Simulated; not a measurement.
# ReN2F6, a composed functional: a self-consistent calculation at fixed positions

Program: an electronic-structure code (development build), plane waves with its own PAW datasets. The cell is disordered. It was generated, and needn't be a real material.

## Input

Lengths are in Å, energies in eV and positions fractional. Keys for the starting density, mixing and convergence are left out.

```yaml
crystal:
  lattice:
    - [5.166465, -0.332497, 0.416644]
    - [0.320034, 4.571181, 0.420669]
    - [-0.648597, 0.56878, 6.174811]
  atoms:
    - { symbol: Re, position: [0.468493, 0.328596, 0.605402] }
    - { symbol: "N", position: [0.009868, 0.688534, 0.235345] }
    - { symbol: "N", position: [0.474611, 0.847291, 0.203299] }
    - { symbol: F, position: [0.886875, 0.985446, 0.897079] }
    - { symbol: F, position: [0.282956, 0.314286, 0.074654] }
    - { symbol: F, position: [0.012508, 0.156171, 0.341841] }
    - { symbol: F, position: [0.905061, 0.764311, 0.590846] }
    - { symbol: F, position: [0.27159, 0.768459, 0.875133] }
    - { symbol: F, position: [0.688401, 0.518631, 0.014378] }
kpoints:
  mp_grid: { grid: [4, 4, 3], shift: [0.5, 0.5, 0.5] }
magnetization:
  spin_polarized: false
scf:
  occupations: { method: fermi_dirac }
  lower_state_search: "off"
hamiltonian:
  pseudopotentials: { kind: paw }
  xc:
    exchange: { pbe: { weight: 1.0, kappa: 0.659, mu: 0.1114 } }
    correlation: lyp
basis:
  ecutwfc: 420
```

## Result

- Free energy: -16197.4487 eV per cell, -1799.7165 eV per atom (its zero depends on the PAW datasets)
- Energy extrapolated to zero smearing: -16197.1100 eV per cell
- Valence electrons: 67
- k-points at the start of the run: 24
- Spin: not polarised

Electrons near each atom are the smooth valence density's integral over a sphere (radii in Å: Re 1.40, N 1.02, F 0.96). The spheres may overlap, only waves up to 11 Å⁻¹ are summed, and the values aren't ionic charges.

| Atom | Electrons |
|---|---|
| Re 1 | 12.47 |
| N 2 | 3.83 |
| N 3 | 3.89 |
| F 4 | 6.37 |
| F 5 | 6.38 |
| F 6 | 6.39 |
| F 7 | 6.39 |
| F 8 | 6.39 |
| F 9 | 6.37 |

Long-wave Fourier components of the smooth valence density, as its integral over the cell times exp(-iG·r), in electrons:

| h k l | d, Å | Re | Im |
|---|---|---|---|
| 0 0 1 | 6.136 | 5.29 | 2.16 |
| 1 0 0 | 5.191 | 0.77 | -2.53 |
| 0 1 0 | 4.531 | -2.01 | 0.17 |
| 1 0 -1 | 4.028 | 1.39 | 3.56 |
| 0 1 1 | 3.993 | -3.62 | 5.80 |
| 1 0 1 | 3.901 | -2.94 | -7.44 |
| 1 1 0 | 3.445 | 6.51 | 9.15 |
| 1 -1 0 | 3.383 | 16.3 | -7.72 |
| 0 1 -1 | 3.374 | 2.24 | 5.49 |
| 1 -1 -1 | 3.172 | -10.1 | 3.60 |
| 1 1 1 | 3.157 | -9.21 | -0.62 |
| 0 0 2 | 3.068 | 6.52 | -4.83 |
| 1 1 -1 | 2.871 | 13.6 | -15.4 |
| 1 -1 1 | 2.789 | 4.39 | 6.38 |

This state isn't known to be the ground state.
